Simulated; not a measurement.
# Se4Cm2, a composed functional: a self-consistent calculation at fixed positions

Program: an electronic-structure code (development build), plane waves with its own PAW datasets. The cell matches entry 9008340 of the Crystallography Open Database, at 0.990 times its volume per atom.

## Input

Lengths are in Å, energies in eV and positions fractional. Keys for the starting density, mixing and convergence are left out.

```yaml
crystal:
  lattice:
    - [4.08178177, 0.0, 0.0]
    - [0.0, 4.08178177, 0.0]
    - [0.0, 0.0, 8.33994914]
  atoms:
    - { symbol: Se, position: [0.0, 0.0, 0.0] }
    - { symbol: Se, position: [0.5, 0.5, 0.0] }
    - { symbol: Se, position: [0.5, 0.0, 0.63] }
    - { symbol: Se, position: [0.0, 0.5, 0.37] }
    - { symbol: Cm, position: [0.5, 0.0, 0.27] }
    - { symbol: Cm, position: [0.0, 0.5, 0.73] }
kpoints:
  mp_grid: { grid: [5, 5, 2], shift: [0.0, 0.0, 0.0] }
magnetization:
  spin_polarized: false
scf:
  occupations: { method: fermi_dirac }
  lower_state_search: "off"
hamiltonian:
  pseudopotentials: { kind: paw }
  xc: { exchange: b88, correlation: lda }
basis:
  ecutwfc: 420
```

## Result

- Free energy: -54803.0459 eV per cell, -9133.8410 eV per atom (its zero depends on the PAW datasets)
- Energy extrapolated to zero smearing: -54802.4508 eV per cell
- Valence electrons: 100
- k-points at the start of the run: 12
- Spin: not polarised

Electrons near each atom are the smooth valence density's integral over a sphere (radii in Å: Se 1.40, Cm 1.40). The spheres may overlap, only waves up to 11 Å⁻¹ are summed, and the values aren't ionic charges.

| Atom | Electrons |
|---|---|
| Se 1 | 15.02 |
| Se 2 | 15.02 |
| Se 3 | 15.14 |
| Se 4 | 15.14 |
| Cm 5 | 15.49 |
| Cm 6 | 15.49 |

Long-wave Fourier components of the smooth valence density, as its integral over the cell times exp(-iG·r), in electrons:

| h k l | d, Å | Re | Im |
|---|---|---|---|
| 0 0 1 | 8.340 | 5.38 | 0.00 |
| 0 0 2 | 4.170 | -0.27 | 0.00 |
| 0 1 1 | 3.666 | 0.00 | -4.94 |
| 0 1 -1 | 3.666 | 0.00 | 4.94 |
| 1 0 1 | 3.666 | 0.00 | 4.94 |
| 1 0 -1 | 3.666 | 0.00 | -4.94 |
| 0 1 2 | 2.917 | 0.00 | -16.9 |
| 0 1 -2 | 2.917 | 0.00 | 16.9 |
| 1 0 2 | 2.917 | 0.00 | 16.9 |
| 1 0 -2 | 2.917 | 0.00 | -16.9 |
| 1 1 0 | 2.886 | -18.6 | 0.00 |
| 1 -1 0 | 2.886 | -18.6 | 0.00 |
| 0 0 3 | 2.780 | 43.1 | 0.00 |
| 1 1 1 | 2.728 | 36.7 | 0.00 |

This state isn't known to be the ground state.
